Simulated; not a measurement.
# In5CdSe8, PBEsol: a self-consistent calculation at fixed positions

Program: an electronic-structure code (development build), plane waves with its own PAW datasets. The cell is a slab in vacuum. It was generated, and needn't be a real material.

## Input

Lengths are in Å, energies in eV and positions fractional. Keys for the starting density, mixing and convergence are left out.

```yaml
crystal:
  lattice:
    - [5.979403, 0.0, 0.0]
    - [-0.152106, 11.596555, 0.0]
    - [0.0, 0.0, 21.56176866]
  atoms:
    - { symbol: In, position: [0.978146, 0.771947, 0.41556488] }
    - { symbol: In, position: [0.508914, 0.235431, 0.53657984] }
    - { symbol: In, position: [0.045515, 0.242344, 0.40775809] }
    - { symbol: In, position: [0.473423, 0.740439, 0.53485457] }
    - { symbol: Cd, position: [0.986803, 0.471212, 0.5299713] }
    - { symbol: In, position: [0.513579, 0.981215, 0.39421627] }
    - { symbol: Se, position: [0.198169, 0.855446, 0.59506551] }
    - { symbol: Se, position: [0.214133, 0.11, 0.47189257] }
    - { symbol: Se, position: [0.751252, 0.89537, 0.47633506] }
    - { symbol: Se, position: [0.80397, 0.070363, 0.59372865] }
    - { symbol: Se, position: [0.690386, 0.390996, 0.44596931] }
    - { symbol: Se, position: [0.733659, 0.571371, 0.60578373] }
    - { symbol: Se, position: [0.216925, 0.339694, 0.60496099] }
    - { symbol: Se, position: [0.23801, 0.598481, 0.45591717] }
kpoints:
  mp_grid: { grid: [3, 2, 1], shift: [0.0, 0.5, 0.0] }
magnetization:
  spin_polarized: false
scf:
  occupations: { method: fermi_dirac }
  lower_state_search: "off"
hamiltonian:
  pseudopotentials: { kind: paw }
  xc: pbesol
efield:
  axis: 3
  dipole_correction: true
  amplitude: 0.112
basis:
  ecutwfc: 420
```

## Result

- Free energy: -79201.1006 eV per cell, -5657.2215 eV per atom (its zero depends on the PAW datasets)
- Energy extrapolated to zero smearing: -79200.8840 eV per cell
- Valence electrons: 213
- k-points at the start of the run: 3
- Spin: not polarised

Electrons near each atom are the smooth valence density's integral over a sphere (radii in Å: In 1.40, Cd 1.40, Se 1.40). The spheres may overlap, only waves up to 11 Å⁻¹ are summed, and the values aren't ionic charges.

| Atom | Electrons |
|---|---|
| In 1 | 11.45 |
| In 2 | 11.34 |
| In 3 | 11.46 |
| In 4 | 11.37 |
| Cd 5 | 18.82 |
| In 6 | 11.42 |
| Se 7 | 14.75 |
| Se 8 | 15.09 |
| Se 9 | 15.12 |
| Se 10 | 14.58 |
| Se 11 | 14.81 |
| Se 12 | 14.75 |
| Se 13 | 14.81 |
| Se 14 | 14.92 |

Long-wave Fourier components of the smooth valence density, as its integral over the cell times exp(-iG·r), in electrons:

| h k l | d, Å | Re | Im |
|---|---|---|---|
| 0 0 1 | 21.562 | -189 | 10.6 |
| 0 1 0 | 11.597 | -3.24 | -4.10 |
| 0 0 2 | 10.781 | 127 | -14.8 |
| 0 1 1 | 10.213 | 4.94 | -5.70 |
| 0 1 -1 | 10.213 | 3.72 | 12.5 |
| 0 1 2 | 7.896 | -7.91 | 11.7 |
| 0 1 -2 | 7.896 | -5.85 | -14.9 |
| 0 0 3 | 7.187 | -52.4 | 9.53 |
| 0 1 3 | 6.109 | 10.4 | -11.4 |
| 0 1 -3 | 6.109 | 8.04 | 10.6 |
| 1 0 0 | 5.979 | 16.3 | -0.96 |
| 0 2 0 | 5.798 | 6.63 | 12.2 |
| 1 0 1 | 5.761 | -14.2 | 2.06 |
| 1 0 -1 | 5.761 | -13.7 | -0.07 |

This state isn't known to be the ground state.
